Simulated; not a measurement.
# F6TiAgSnSe4Cu2Hg, PBE: a self-consistent calculation at fixed positions

Program: an electronic-structure code (development build), plane waves with its own PAW datasets. The cell is a stack of two films. It was generated, and needn't be a real material.

## Input

Lengths are in Å, energies in eV and positions fractional. Keys for the starting density, mixing and convergence are left out.

```yaml
crystal:
  lattice:
    - [7.995436, -0.019883, -0.05334]
    - [-1.84513, 6.205066, 0.004556]
    - [-0.045342, -0.008499, 6.864602]
  atoms:
    - { symbol: F, position: [0.45358, 0.556632, 0.243605] }
    - { symbol: F, position: [0.601387, 0.13742, 0.22756] }
    - { symbol: Ti, position: [0.307059, 0.4649, 0.051813] }
    - { symbol: F, position: [0.825731, 0.515761, 0.2639] }
    - { symbol: F, position: [0.218105, 0.117389, 0.154185] }
    - { symbol: F, position: [0.165026, 0.597495, 0.220725] }
    - { symbol: F, position: [0.889299, 0.09556, 0.220871] }
    - { symbol: Ag, position: [0.03173, 0.829438, 0.249443] }
    - { symbol: Sn, position: [0.20882, 0.70903, 0.533035] }
    - { symbol: Se, position: [0.108864, 0.292463, 0.547119] }
    - { symbol: Se, position: [0.055092, 0.81473, 0.828041] }
    - { symbol: Se, position: [0.585481, 0.775099, 0.571833] }
    - { symbol: Se, position: [0.551227, 0.306186, 0.859148] }
    - { symbol: Cu, position: [0.203702, 0.188965, 0.847357] }
    - { symbol: Cu, position: [0.70822, 0.68886, 0.824173] }
    - { symbol: Hg, position: [0.703258, 0.164818, 0.540518] }
kpoints:
  mp_grid: { grid: [3, 3, 3], shift: [0.5, 0.0, 0.5] }
magnetization:
  spin_polarized: false
scf:
  occupations: { method: fermi_dirac }
  lower_state_search: "off"
hamiltonian:
  pseudopotentials: { kind: paw }
  xc: pbe
basis:
  ecutwfc: 420
```

## Result

- Free energy: -69898.9279 eV per cell, -4368.6830 eV per atom (its zero depends on the PAW datasets)
- Energy extrapolated to zero smearing: -69898.7759 eV per cell
- Valence electrons: 209
- k-points at the start of the run: 14
- Spin: not polarised

Electrons near each atom are the smooth valence density's integral over a sphere (radii in Å: F 0.96, Ti 1.40, Ag 1.40, Sn 1.40, Se 1.40, Cu 1.40, Hg 1.40). The spheres may overlap, only waves up to 11 Å⁻¹ are summed, and the values aren't ionic charges.

| Atom | Electrons |
|---|---|
| F 1 | 6.70 |
| F 2 | 6.55 |
| Ti 3 | 11.37 |
| F 4 | 6.57 |
| F 5 | 6.65 |
| F 6 | 6.74 |
| F 7 | 6.56 |
| Ag 8 | 18.04 |
| Sn 9 | 12.18 |
| Se 10 | 14.89 |
| Se 11 | 15.02 |
| Se 12 | 15.10 |
| Se 13 | 14.81 |
| Cu 14 | 18.72 |
| Cu 15 | 18.51 |
| Hg 16 | 18.45 |

Long-wave Fourier components of the smooth valence density, as its integral over the cell times exp(-iG·r), in electrons:

| h k l | d, Å | Re | Im |
|---|---|---|---|
| 1 0 0 | 7.658 | 11.7 | -9.78 |
| 0 0 1 | 6.864 | -5.28 | 12.9 |
| 0 1 0 | 6.200 | -0.15 | 2.27 |
| 1 -1 0 | 5.684 | 26.4 | -7.97 |
| 1 0 -1 | 5.146 | 6.41 | 0.24 |
| 1 0 1 | 5.077 | -8.69 | -33.4 |
| 0 1 -1 | 4.607 | -12.9 | -6.88 |
| 0 1 1 | 4.595 | -3.59 | -3.92 |
| 1 -1 -1 | 4.394 | 34.6 | -59.2 |
| 1 -1 1 | 4.361 | 43.5 | -11.3 |
| 1 1 0 | 4.257 | 8.33 | 20.9 |
| 2 0 0 | 3.829 | -16.7 | -67.2 |
| 2 -1 0 | 3.779 | 6.88 | -34.0 |
| 1 1 -1 | 3.633 | -23.5 | 33.5 |

This state isn't known to be the ground state.
